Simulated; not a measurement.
# SnLiPd2, PBE: a self-consistent calculation at fixed positions

Program: an electronic-structure code (development build), plane waves with its own PAW datasets. The cell matches entry 1538716 of the Crystallography Open Database, at 0.988 times its volume per atom.

## Input

Lengths are in Å, energies in eV and positions fractional. Keys for the starting density, mixing and convergence are left out.

```yaml
crystal:
  lattice:
    - [0.0, 3.119611, 3.119611]
    - [3.119611, 0.0, 3.119611]
    - [3.119611, 3.119611, 0.0]
  atoms:
    - { symbol: Sn, position: [0.0, 0.0, 0.0] }
    - { symbol: Li, position: [0.5, 0.5, 0.5] }
    - { symbol: Pd, position: [0.25, 0.25, 0.25] }
    - { symbol: Pd, position: [0.75, 0.75, 0.75] }
kpoints:
  mp_grid: { grid: [5, 5, 5], shift: [0.0, 0.0, 0.0] }
magnetization:
  spin_polarized: false
scf:
  occupations: { method: fermi_dirac }
  lower_state_search: "off"
hamiltonian:
  pseudopotentials: { kind: paw }
  xc: pbe
basis:
  ecutwfc: 420
```

## Result

- Free energy: -20177.1477 eV per cell, -5044.2869 eV per atom (its zero depends on the PAW datasets)
- Energy extrapolated to zero smearing: -20177.1204 eV per cell
- Valence electrons: 53
- k-points at the start of the run: 10
- Spin: not polarised

Electrons near each atom are the smooth valence density's integral over a sphere (radii in Å: Sn 1.40, Li 1.40, Pd 1.40). The spheres may overlap, only waves up to 11 Å⁻¹ are summed, and the values aren't ionic charges.

| Atom | Electrons |
|---|---|
| Sn 1 | 12.50 |
| Li 2 | 3.07 |
| Pd 3 | 17.38 |
| Pd 4 | 17.38 |

Long-wave Fourier components of the smooth valence density, as its integral over the cell times exp(-iG·r), in electrons:

| h k l | d, Å | Re | Im |
|---|---|---|---|
| 0 0 1 | 3.602 | 7.27 | 0.00 |
| 0 1 0 | 3.602 | 7.27 | 0.00 |
| 1 0 0 | 3.602 | 7.27 | 0.00 |
| 1 1 1 | 3.602 | 7.27 | 0.00 |
| 0 1 1 | 3.120 | -13.7 | 0.00 |
| 1 0 1 | 3.120 | -13.7 | 0.00 |
| 1 1 0 | 3.120 | -13.7 | 0.00 |
| 0 1 -1 | 2.206 | 24.4 | 0.00 |
| 1 0 -1 | 2.206 | 24.4 | 0.00 |
| 1 1 2 | 2.206 | 24.4 | 0.00 |
| 1 2 1 | 2.206 | 24.4 | 0.00 |
| 1 -1 0 | 2.206 | 24.4 | 0.00 |
| 2 1 1 | 2.206 | 24.4 | 0.00 |
| 0 1 2 | 1.881 | 3.34 | 0.00 |

This state isn't known to be the ground state.
